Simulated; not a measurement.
# NaO2Rh, a composed functional: a self-consistent calculation at fixed positions

Program: an electronic-structure code (development build), plane waves with its own PAW datasets. The cell is strained, with displaced atoms. It was generated, and needn't be a real material.

## Input

Lengths are in Å, energies in eV and positions fractional. Keys for the starting density, mixing and convergence are left out.

```yaml
crystal:
  lattice:
    - [3.120739, 0.034265, -0.012061]
    - [-1.530695, 2.536806, 0.015937]
    - [-0.03994, -1.683505, 4.913271]
  atoms:
    - { symbol: Na, position: [0.993151, 0.984728, 0.996556] }
    - { symbol: O, position: [0.245071, 0.502317, 0.741612] }
    - { symbol: O, position: [0.798799, 0.535769, 0.255476] }
    - { symbol: Rh, position: [0.508581, 0.964038, 0.503083], spin: 1.0 }
kpoints:
  mp_grid: { grid: [4, 5, 2], shift: [0, 0, 0] }
magnetization:
  spin_polarized: true
scf:
  occupations: { method: gaussian, width: 0.0408 }
hamiltonian:
  pseudopotentials: { kind: paw }
  xc:
    exchange: pbe
    correlation: pbe
    exx: { coeff: 0.296, omega: 0.204 }
basis:
  ecutwfc: 420
```

## Result

The hybrid ran on the mesh above. Its free energy and density were then corrected to a 7×7×4 mesh, by adding the change that a PBE run showed between the two meshes.

- Free energy: -9025.1482 eV per cell, -2256.2871 eV per atom (its zero depends on the PAW datasets)
- Valence electrons: 38
- k-points at the start of the run: 22
- Spin: collinear, with every site's spin moment under 0.01 μB

Electrons near each atom are the smooth valence density's integral over a sphere (radii in Å: Na 1.40, O 0.95, Rh 1.40). The spheres may overlap, only waves up to 11 Å⁻¹ are summed, and the values aren't ionic charges.

| Atom | Electrons |
|---|---|
| Na 1 | 9.06 |
| O 2 | 5.74 |
| O 3 | 5.71 |
| Rh 4 | 16.43 |

Long-wave Fourier components of the smooth valence density, as the integral over the cell of the density times exp(-iG·r), in electrons:

| h k l | d, Å | Re | Im |
|---|---|---|---|
| 0 0 1 | 4.920 | -6.56 | 0.42 |
| 1 0 0 | 2.645 | -1.77 | 0.60 |
| 1 -1 0 | 2.600 | -3.19 | 2.23 |
| 1 0 -1 | 2.529 | 7.50 | 0.97 |
| 0 1 -1 | 2.513 | -3.03 | -1.62 |
| 1 -1 1 | 2.474 | 6.85 | -2.74 |
| 0 0 2 | 2.460 | 7.23 | -0.22 |
| 0 1 0 | 2.419 | 6.93 | 3.42 |
| 1 0 1 | 2.171 | 19.6 | -1.03 |
| 1 -1 -1 | 2.156 | 19.4 | -2.52 |
| 0 1 -2 | 2.092 | 18.7 | 1.28 |
| 1 0 -2 | 1.991 | -1.95 | 0.19 |
| 1 -1 2 | 1.956 | -0.09 | 1.99 |
| 0 1 1 | 1.939 | -0.27 | -0.80 |

This state isn't known to be the ground state.
